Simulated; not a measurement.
# Cr8S8Se, PBE: a self-consistent calculation at fixed positions

Program: an electronic-structure code (development build), plane waves with its own PAW datasets. The cell is a crystal's, with a point defect. It was generated, and needn't be a real material.

## Input

Lengths are in Å, energies in eV and positions fractional. Keys for the starting density, mixing and convergence are left out.

```yaml
crystal:
  lattice:
    - [5.374975, 3.09155, 0.010668]
    - [-3.485191, 6.01314, 0.019709]
    - [3.559464, 0.061871, 5.93959]
  atoms:
    - { symbol: Cr, position: [0.003274, 0.9988, 0.985024] }
    - { symbol: Cr, position: [0.002915, 0.49559, 0.992754] }
    - { symbol: Cr, position: [0.503064, 0.263862, 0.007295] }
    - { symbol: Cr, position: [0.50002, 0.734675, 0.002665] }
    - { symbol: Cr, position: [0.247114, 0.37211, 0.49642] }
    - { symbol: Cr, position: [0.249739, 0.889108, 0.518505] }
    - { symbol: Cr, position: [0.746375, 0.128891, 0.507111] }
    - { symbol: Cr, position: [0.751922, 0.634448, 0.493529] }
    - { symbol: S, position: [0.013677, 0.312161, 0.265415] }
    - { symbol: S, position: [0.037407, 0.810857, 0.247619] }
    - { symbol: S, position: [0.537474, 0.048616, 0.231008] }
    - { symbol: S, position: [0.551529, 0.556905, 0.239584] }
    - { symbol: S, position: [0.448344, 0.433697, 0.744145] }
    - { symbol: S, position: [0.452541, 0.923425, 0.737691] }
    - { symbol: S, position: [0.96245, 0.190782, 0.751279] }
    - { symbol: S, position: [0.956372, 0.711132, 0.753312] }
    - { symbol: Se, position: [0.226362, 0.058953, 0.235232] }
kpoints:
  mp_grid: { grid: [4, 3, 3], shift: [0.0, 0.5, 0.0] }
magnetization:
  spin_polarized: false
scf:
  occupations: { method: cold, width: 0.0114 }
  lower_state_search: "off"
hamiltonian:
  pseudopotentials: { kind: paw }
  xc: pbe
basis:
  ecutwfc: 420
```

## Result

- Free energy: -39699.4547 eV per cell, -2335.2620 eV per atom (its zero depends on the PAW datasets)
- Energy extrapolated to zero smearing: -39699.4546 eV per cell
- Valence electrons: 176
- k-points at the start of the run: 19
- Spin: not polarised

Electrons near each atom are the smooth valence density's integral over a sphere (radii in Å: Cr 1.40, S 1.32, Se 1.40). The spheres may overlap, only waves up to 11 Å⁻¹ are summed, and the values aren't ionic charges.

| Atom | Electrons |
|---|---|
| Cr 1 | 13.47 |
| Cr 2 | 13.27 |
| Cr 3 | 13.38 |
| Cr 4 | 13.42 |
| Cr 5 | 13.34 |
| Cr 6 | 13.48 |
| Cr 7 | 13.33 |
| Cr 8 | 13.30 |
| S 9 | 5.74 |
| S 10 | 5.76 |
| S 11 | 6.01 |
| S 12 | 5.47 |
| S 13 | 5.43 |
| S 14 | 5.48 |
| S 15 | 5.51 |
| S 16 | 5.45 |
| Se 17 | 16.58 |

Long-wave Fourier components of the smooth valence density, as its integral over the cell times exp(-iG·r), in electrons:

| h k l | d, Å | Re | Im |
|---|---|---|---|
| 0 1 0 | 6.681 | 13.0 | -5.45 |
| 0 0 1 | 5.939 | 1.43 | -11.8 |
| 1 0 1 | 5.505 | -11.5 | -0.80 |
| 1 0 0 | 5.489 | 2.53 | -13.4 |
| 0 1 -1 | 5.209 | 3.88 | 10.1 |
| 1 -1 1 | 4.548 | -10.1 | -7.24 |
| 1 1 0 | 4.529 | -1.52 | -14.2 |
| 1 -1 0 | 4.002 | 8.91 | -11.4 |
| 1 1 1 | 4.001 | -8.54 | 4.64 |
| 0 1 1 | 3.933 | -6.99 | -8.45 |
| 1 0 2 | 3.342 | -5.85 | 17.1 |
| 0 2 0 | 3.340 | 7.80 | -5.48 |
| 1 0 -1 | 3.332 | 8.91 | -1.32 |
| 0 2 -1 | 3.330 | 11.1 | 6.82 |

This state isn't known to be the ground state.
